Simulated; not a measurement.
# Y2Ba2Fe4O10, PBE +U: a self-consistent calculation at fixed positions

Program: an electronic-structure code (development build), plane waves with its own PAW datasets. The cell matches entry 4313212 of the Crystallography Open Database, at 1.044 times its volume per atom.

## Input

Lengths are in Å, energies in eV and positions fractional. Keys for the starting density, mixing and convergence are left out.

```yaml
crystal:
  lattice:
    - [3.98946744, 3.96932374, 0.0]
    - [3.98946744, -3.96932374, 0.0]
    - [0.0, 0.0, 7.67322935]
  atoms:
    - { symbol: "Y", position: [0.0, 0.0, 0.5] }
    - { symbol: "Y", position: [0.5, 0.5, 0.5] }
    - { symbol: Ba, position: [0.0, 0.0, 0.0] }
    - { symbol: Ba, position: [0.5, 0.5, 0.0] }
    - { symbol: Fe, position: [0.0, 0.5, 0.26399], spin: 4.0 }
    - { symbol: Fe, position: [0.5, 0.0, 0.26399], spin: -4.0 }
    - { symbol: Fe, position: [0.0, 0.5, 0.73601], spin: 4.0 }
    - { symbol: Fe, position: [0.5, 0.0, 0.73601], spin: -4.0 }
    - { symbol: O, position: [0.0, 0.5, 0.0] }
    - { symbol: O, position: [0.5, 0.0, 0.0] }
    - { symbol: O, position: [0.25, 0.25, 0.3137] }
    - { symbol: O, position: [0.75, 0.75, 0.3137] }
    - { symbol: O, position: [0.25, 0.25, 0.6863] }
    - { symbol: O, position: [0.75, 0.75, 0.6863] }
    - { symbol: O, position: [0.25, 0.75, 0.3127] }
    - { symbol: O, position: [0.75, 0.25, 0.3127] }
    - { symbol: O, position: [0.25, 0.75, 0.6873] }
    - { symbol: O, position: [0.75, 0.25, 0.6873] }
kpoints:
  mp_grid: { grid: [3, 3, 3], shift: [0.0, 0.0, 0.0] }
magnetization:
  spin_polarized: true
scf:
  occupations: { method: fermi_dirac }
hamiltonian:
  pseudopotentials: { kind: paw }
  xc: pbe
  hubbard:
    projectors: all-electron-ortho-atomic
    sites: [{ species: Fe, l: d, u_eff: 3.41 }]
basis:
  ecutwfc: 420
```

## Result

- Free energy: -43201.7634 eV per cell, -2400.0980 eV per atom (its zero depends on the PAW datasets)
- Energy extrapolated to zero smearing: -43201.7565 eV per cell
- Valence electrons: 166
- k-points at the start of the run: 8
- Spin: collinear
- Total spin moment of the cell: about 0.0 μB

Electrons near each atom are the smooth valence density's integral over a sphere (radii in Å: Y 1.40, Ba 1.40, Fe 1.40, O 0.95). The spheres may overlap, only waves up to 11 Å⁻¹ are summed, and the values aren't ionic charges. The spin moments are the program's own, from other spheres that don't overlap.

| Atom | Electrons | Spin moment, μB |
|---|---|---|
| Y 1 | 8.81 | 0.00 |
| Y 2 | 8.81 | 0.00 |
| Ba 3 | 7.37 | 0.00 |
| Ba 4 | 7.37 | 0.00 |
| Fe 5 | 15.69 | 3.55 |
| Fe 6 | 15.69 | -3.55 |
| Fe 7 | 15.69 | 3.55 |
| Fe 8 | 15.69 | -3.55 |
| O 9 | 5.66 | 0.21 |
| O 10 | 5.66 | -0.21 |
| O 11 | 5.69 | 0.00 |
| O 12 | 5.69 | 0.00 |
| O 13 | 5.69 | 0.00 |
| O 14 | 5.69 | 0.00 |
| O 15 | 5.69 | 0.00 |
| O 16 | 5.69 | 0.00 |
| O 17 | 5.69 | 0.00 |
| O 18 | 5.69 | 0.00 |

Long-wave Fourier components of the smooth valence density, as the integral over the cell of the density times exp(-iG·r), in electrons:

| h k l | d, Å | Re | Im |
|---|---|---|---|
| 0 0 1 | 7.673 | -14.2 | 0.00 |
| 1 1 0 | 3.990 | -37.5 | 0.00 |
| 1 -1 0 | 3.969 | -37.5 | 0.00 |
| 0 0 2 | 3.837 | -44.8 | 0.00 |
| 1 1 1 | 3.540 | -8.99 | 0.00 |
| 1 1 -1 | 3.540 | -8.99 | 0.00 |
| 1 -1 1 | 3.526 | -9.21 | 0.00 |
| 1 -1 -1 | 3.526 | -9.21 | 0.00 |
| 0 2 0 | 2.814 | 33.1 | 0.00 |
| 2 0 0 | 2.814 | 33.1 | 0.00 |
| 1 1 2 | 2.765 | 48.8 | 0.00 |
| 1 1 -2 | 2.765 | 48.8 | 0.00 |
| 1 -1 2 | 2.759 | 49.0 | 0.00 |
| 1 -1 -2 | 2.759 | 49.0 | 0.00 |

This state isn't known to be the ground state.
